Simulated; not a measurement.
# O6La2Si, PBE: a self-consistent calculation at fixed positions

Program: an electronic-structure code (development build), plane waves with its own PAW datasets. The cell is a known structure type with other elements put in, at an estimated volume. It was generated, and needn't be a real material.

## Input

Lengths are in Å, energies in eV and positions fractional. Keys for the starting density, mixing and convergence are left out.

```yaml
crystal:
  lattice:
    - [0.0, 4.107936, 0.0]
    - [4.107936, 0.0, 0.0]
    - [2.053968, 2.053968, -8.032025]
  atoms:
    - { symbol: O, position: [0.31, 0.31, 0.88] }
    - { symbol: O, position: [0.69, 0.19, 0.12] }
    - { symbol: O, position: [0.81, 0.81, 0.88] }
    - { symbol: O, position: [0.19, 0.69, 0.12] }
    - { symbol: O, position: [0.75, 0.25, 0.5] }
    - { symbol: O, position: [0.25, 0.75, 0.5] }
    - { symbol: La, position: [0.174, 0.174, 0.652] }
    - { symbol: La, position: [0.826, 0.826, 0.348] }
    - { symbol: Si, position: [0.5, 0.5, 0.0] }
kpoints:
  mp_grid: { grid: [5, 5, 3], shift: [0.0, 0.0, 0.5] }
magnetization:
  spin_polarized: false
scf:
  occupations: { method: fermi_dirac }
  lower_state_search: "off"
hamiltonian:
  pseudopotentials: { kind: paw }
  xc: pbe
basis:
  ecutwfc: 420
```

## Result

- Free energy: -16548.0299 eV per cell, -1838.6700 eV per atom (its zero depends on the PAW datasets)
- Energy extrapolated to zero smearing: -16547.8584 eV per cell
- Valence electrons: 62
- k-points at the start of the run: 24
- Spin: not polarised

Electrons near each atom are the smooth valence density's integral over a sphere (radii in Å: O 0.95, La 1.40, Si 1.40). The spheres may overlap, only waves up to 11 Å⁻¹ are summed, and the values aren't ionic charges.

| Atom | Electrons |
|---|---|
| O 1 | 5.61 |
| O 2 | 5.61 |
| O 3 | 5.61 |
| O 4 | 5.61 |
| O 5 | 5.68 |
| O 6 | 5.68 |
| La 7 | 8.34 |
| La 8 | 8.34 |
| Si 9 | 5.44 |

Long-wave Fourier components of the smooth valence density, as its integral over the cell times exp(-iG·r), in electrons:

| h k l | d, Å | Re | Im |
|---|---|---|---|
| 0 0 1 | 8.032 | -2.20 | 0.00 |
| 0 0 2 | 4.016 | 9.61 | 0.00 |
| 0 1 0 | 3.980 | 3.83 | 0.00 |
| 0 1 1 | 3.980 | 3.83 | 0.00 |
| 1 0 0 | 3.980 | 3.83 | 0.00 |
| 1 0 1 | 3.980 | 3.83 | 0.00 |
| 0 1 2 | 3.259 | -10.3 | 0.00 |
| 0 1 -1 | 3.259 | -10.3 | 0.00 |
| 1 0 2 | 3.259 | -10.3 | 0.00 |
| 1 0 -1 | 3.259 | -10.3 | 0.00 |
| 1 1 1 | 2.905 | -0.41 | 0.00 |
| 1 -1 0 | 2.905 | -0.41 | 0.00 |
| 1 1 0 | 2.732 | 5.21 | 11.6 |
| 1 1 2 | 2.732 | 5.21 | -11.6 |

This state isn't known to be the ground state.
